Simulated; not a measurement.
# Na4CuP2, PBE: a self-consistent calculation at fixed positions

Program: an electronic-structure code (development build), plane waves with its own PAW datasets. The cell is a known structure type with other elements put in, then strained and with its atoms displaced. It was generated, and needn't be a real material.

## Input

Lengths are in Å, energies in eV and positions fractional. Keys for the starting density, mixing and convergence are left out.

```yaml
crystal:
  lattice:
    - [4.866113, -0.157986, -0.077573]
    - [-2.569877, 4.247589, 0.12574]
    - [-0.040176, -2.608998, 8.059728]
  atoms:
    - { symbol: Na, position: [0.213906, 0.416738, 0.629594] }
    - { symbol: Na, position: [0.796051, 0.577442, 0.369671] }
    - { symbol: Cu, position: [0.001506, 0.004274, 0.994651] }
    - { symbol: P, position: [0.115728, 0.208832, 0.288279] }
    - { symbol: P, position: [0.919149, 0.80785, 0.725985] }
    - { symbol: Na, position: [0.402731, 0.817501, 0.197241] }
    - { symbol: Na, position: [0.583589, 0.197101, 0.797619] }
kpoints:
  mp_grid: { grid: [5, 5, 3], shift: [0.5, 0.5, 0.5] }
magnetization:
  spin_polarized: false
scf:
  occupations: { method: fermi_dirac }
  lower_state_search: "off"
hamiltonian:
  pseudopotentials: { kind: paw }
  xc: pbe
basis:
  ecutwfc: 420
```

## Result

- Free energy: -14083.8489 eV per cell, -2011.9784 eV per atom (its zero depends on the PAW datasets)
- Energy extrapolated to zero smearing: -14083.7892 eV per cell
- Valence electrons: 65
- k-points at the start of the run: 38
- Spin: not polarised

Electrons near each atom are the smooth valence density's integral over a sphere (radii in Å: Na 1.40, Cu 1.40, P 1.39). The spheres may overlap, only waves up to 11 Å⁻¹ are summed, and the values aren't ionic charges.

| Atom | Electrons |
|---|---|
| Na 1 | 8.34 |
| Na 2 | 8.33 |
| Cu 3 | 18.51 |
| P 4 | 4.37 |
| P 5 | 4.49 |
| Na 6 | 8.31 |
| Na 7 | 8.35 |

Long-wave Fourier components of the smooth valence density, as its integral over the cell times exp(-iG·r), in electrons:

| h k l | d, Å | Re | Im |
|---|---|---|---|
| 0 0 1 | 8.110 | 10.1 | 0.74 |
| 1 -1 0 | 4.285 | 13.2 | -1.27 |
| 0 1 -1 | 4.073 | 13.9 | -0.26 |
| 0 0 2 | 4.055 | -2.27 | 1.23 |
| 1 0 0 | 4.022 | 12.4 | -1.35 |
| 1 -1 1 | 4.008 | 10.3 | 1.64 |
| 0 1 0 | 3.985 | 10.5 | -1.01 |
| 1 0 -1 | 3.876 | 9.15 | -0.32 |
| 1 -1 -1 | 3.602 | 8.00 | -1.45 |
| 1 0 1 | 3.381 | 8.60 | 0.05 |
| 0 1 -2 | 3.371 | 7.98 | -0.53 |
| 0 1 1 | 3.227 | 37.5 | 0.38 |
| 1 -1 2 | 3.155 | 37.4 | 2.89 |
| 1 0 -2 | 3.136 | 37.3 | -1.38 |

This state isn't known to be the ground state.
